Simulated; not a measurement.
# PCuHf, PBE with spin-orbit coupling: a self-consistent calculation at fixed positions

Program: an electronic-structure code (development build), plane waves with its own PAW datasets. The cell is strained, with displaced atoms. It was generated, and needn't be a real material.

## Input

Lengths are in Å, energies in eV and positions fractional. Keys for the starting density, mixing and convergence are left out.

```yaml
crystal:
  lattice:
    - [1.88121, 3.26204, 0.05482]
    - [-1.873519, 3.2576, 0.02823]
    - [0.043114, 0.077748, 6.068108]
  atoms:
    - { symbol: P, position: [0.327743, 0.332338, 0.230453] }
    - { symbol: Cu, position: [0.324696, 0.327198, 0.629143] }
    - { symbol: Hf, position: [0.017413, 0.977659, 0.99889] }
kpoints:
  mp_grid: { grid: [6, 6, 3], shift: [0.5, 0.0, 0.0] }
magnetization:
  noncollinear: true
  spin_orbit: true
scf:
  occupations: { method: gaussian, width: 0.0232 }
hamiltonian:
  pseudopotentials: { kind: paw_fr }
  xc: pbe
basis:
  ecutwfc: 420
```

## Result

- Free energy: -23121.0174 eV per cell, -7707.0058 eV per atom (its zero depends on the PAW datasets)
- Energy extrapolated to zero smearing: -23121.0174 eV per cell
- Valence electrons: 50
- k-points at the start of the run: 54
- Spin: spinor wavefunctions, with every site's spin moment under 0.01 μB

Electrons near each atom are the smooth valence density's integral over a sphere (radii in Å: P 1.39, Cu 1.40, Hf 1.40). The spheres may overlap, only waves up to 11 Å⁻¹ are summed, and the values aren't ionic charges.

| Atom | Electrons |
|---|---|
| P 1 | 4.62 |
| Cu 2 | 18.22 |
| Hf 3 | 23.81 |

Long-wave Fourier components of the smooth valence density, as its integral over the cell times exp(-iG·r), in electrons:

| h k l | d, Å | Re | Im |
|---|---|---|---|
| 0 0 1 | 6.066 | 11.4 | 9.00 |
| 1 1 0 | 3.259 | 8.30 | 14.7 |
| 1 0 0 | 3.256 | 10.3 | -17.3 |
| 0 1 0 | 3.250 | 9.87 | -12.6 |
| 0 0 2 | 3.033 | 14.8 | -14.9 |
| 1 1 1 | 2.902 | 15.4 | -12.3 |
| 1 0 1 | 2.899 | 29.0 | 2.80 |
| 0 1 1 | 2.866 | 28.8 | 6.79 |
| 0 1 -1 | 2.864 | 13.3 | 14.7 |
| 1 1 -1 | 2.841 | 29.3 | -2.12 |
| 1 0 -1 | 2.840 | 13.1 | 10.4 |
| 1 1 2 | 2.249 | 24.9 | 6.85 |
| 1 0 2 | 2.248 | 3.14 | 5.49 |
| 0 1 2 | 2.218 | 3.09 | 8.96 |

This state isn't known to be the ground state.
